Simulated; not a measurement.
# Tb2Ga4, PBE: a self-consistent calculation at fixed positions

Program: an electronic-structure code (development build), plane waves with its own PAW datasets. The cell is a known structure type with other elements put in, at an estimated volume. It was generated, and needn't be a real material.

## Input

Lengths are in Å, energies in eV and positions fractional. Keys for the starting density, mixing and convergence are left out.

```yaml
crystal:
  lattice:
    - [-2.150844, 3.522775, 4.131156]
    - [4.301687, 0.0, 0.0]
    - [2.150844, 3.522775, -4.131156]
  atoms:
    - { symbol: Tb, position: [0.8116, 0.5616, 0.6884] }
    - { symbol: Tb, position: [0.1884, 0.4384, 0.3116] }
    - { symbol: Ga, position: [0.2117, 0.1608, 0.8901] }
    - { symbol: Ga, position: [0.6099, 0.1608, 0.2883] }
    - { symbol: Ga, position: [0.7883, 0.8392, 0.1099] }
    - { symbol: Ga, position: [0.3901, 0.8392, 0.7117] }
kpoints:
  mp_grid: { grid: [4, 5, 4], shift: [0.5, 0.0, 0.5] }
magnetization:
  spin_polarized: false
scf:
  occupations: { method: fermi_dirac }
  lower_state_search: "off"
hamiltonian:
  pseudopotentials: { kind: paw }
  xc: pbe
basis:
  ecutwfc: 420
```

## Result

- Free energy: -35013.1510 eV per cell, -5835.5252 eV per atom (its zero depends on the PAW datasets)
- Energy extrapolated to zero smearing: -35012.3190 eV per cell
- Valence electrons: 90
- k-points at the start of the run: 26
- Spin: not polarised

Electrons near each atom are the smooth valence density's integral over a sphere (radii in Å: Tb 1.40, Ga 1.40). The spheres may overlap, only waves up to 11 Å⁻¹ are summed, and the values aren't ionic charges.

| Atom | Electrons |
|---|---|
| Tb 1 | 16.95 |
| Tb 2 | 16.95 |
| Ga 3 | 12.12 |
| Ga 4 | 12.12 |
| Ga 5 | 12.12 |
| Ga 6 | 12.12 |

Long-wave Fourier components of the smooth valence density, as the integral over the cell of the density times exp(-iG·r), in electrons:

| h k l | d, Å | Re | Im |
|---|---|---|---|
| 0 0 1 | 5.361 | 0.16 | 0.00 |
| 1 0 0 | 5.361 | -0.16 | 0.00 |
| 1 0 -1 | 4.131 | 1.98 | 0.00 |
| 0 1 0 | 3.816 | -3.46 | 0.00 |
| 1 -1 -1 | 3.816 | -3.45 | 0.00 |
| 1 0 1 | 3.523 | 5.66 | 0.00 |
| 0 1 -1 | 2.744 | 24.9 | 0.00 |
| 1 1 0 | 2.744 | -24.9 | 0.00 |
| 1 -1 -2 | 2.744 | 24.9 | 0.00 |
| 2 -1 -1 | 2.744 | -24.9 | 0.00 |
| 0 0 2 | 2.680 | -27.2 | 0.00 |
| 2 0 0 | 2.680 | -27.2 | 0.00 |
| 0 1 2 | 2.588 | 33.2 | 0.00 |
| 2 -1 0 | 2.588 | 33.2 | 0.00 |

This state isn't known to be the ground state. Spin polarisation was switched off, and a magnetic state may lie much lower.
